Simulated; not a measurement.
# EuIrAl4GeSi, PBE: a self-consistent calculation at fixed positions

Program: an electronic-structure code (development build), plane waves with its own PAW datasets. The cell is a crystal's, with a point defect. It was generated, and needn't be a real material.

## Input

Lengths are in Å, energies in eV and positions fractional. Keys for the starting density, mixing and convergence are left out.

```yaml
crystal:
  lattice:
    - [4.261985, 0.065485, -0.029769]
    - [0.065485, 4.24183, -0.022304]
    - [-0.058693, -0.043976, 8.223682]
  atoms:
    - { symbol: Eu, position: [0.992203, 0.008226, 0.492102] }
    - { symbol: Ir, position: [0.979366, 0.978017, 0.020964] }
    - { symbol: Al, position: [0.018278, 0.508438, 0.174157] }
    - { symbol: Al, position: [0.526382, 0.972179, 0.168877] }
    - { symbol: Al, position: [7.4e-05, 0.501026, 0.841508] }
    - { symbol: Al, position: [0.501188, 0.963762, 0.82603] }
    - { symbol: Ge, position: [0.479459, 0.480409, 0.377196] }
    - { symbol: Si, position: [0.510056, 0.535076, 0.651327] }
kpoints:
  mp_grid: { grid: [4, 4, 3], shift: [0.5, 0.0, 0.0] }
magnetization:
  spin_polarized: false
scf:
  occupations: { method: fermi_dirac }
  lower_state_search: "off"
hamiltonian:
  pseudopotentials: { kind: paw }
  xc: pbe
basis:
  ecutwfc: 420
```

## Result

- Free energy: -27780.1838 eV per cell, -3472.5230 eV per atom (its zero depends on the PAW datasets)
- Energy extrapolated to zero smearing: -27779.7757 eV per cell
- Valence electrons: 64
- k-points at the start of the run: 24
- Spin: not polarised

Electrons near each atom are the smooth valence density's integral over a sphere (radii in Å: Eu 1.40, Ir 1.40, Al 1.40, Ge 1.40, Si 1.40). The spheres may overlap, only waves up to 11 Å⁻¹ are summed, and the values aren't ionic charges.

| Atom | Electrons |
|---|---|
| Eu 1 | 14.77 |
| Ir 2 | 16.34 |
| Al 3 | 2.37 |
| Al 4 | 2.39 |
| Al 5 | 2.21 |
| Al 6 | 2.26 |
| Ge 7 | 13.25 |
| Si 8 | 3.58 |

Long-wave Fourier components of the smooth valence density, as its integral over the cell times exp(-iG·r), in electrons:

| h k l | d, Å | Re | Im |
|---|---|---|---|
| 0 0 1 | 8.223 | -6.46 | -9.36 |
| 1 0 0 | 4.260 | 11.8 | 1.08 |
| 0 1 0 | 4.240 | 11.7 | 0.87 |
| 0 0 2 | 4.111 | 21.4 | 7.27 |
| 1 0 -1 | 3.804 | 10.2 | -1.75 |
| 0 1 -1 | 3.784 | 10.2 | -0.74 |
| 1 0 1 | 3.761 | 8.51 | 5.76 |
| 0 1 1 | 3.753 | 7.99 | 7.19 |
| 1 1 0 | 3.053 | 28.0 | 4.79 |
| 1 0 -2 | 2.979 | 17.5 | 11.8 |
| 0 1 -2 | 2.967 | 17.0 | 10.9 |
| 1 -1 0 | 2.960 | 28.1 | 1.42 |
| 1 0 2 | 2.938 | 20.5 | -8.43 |
| 0 1 2 | 2.937 | 20.5 | -9.68 |

This state isn't known to be the ground state.
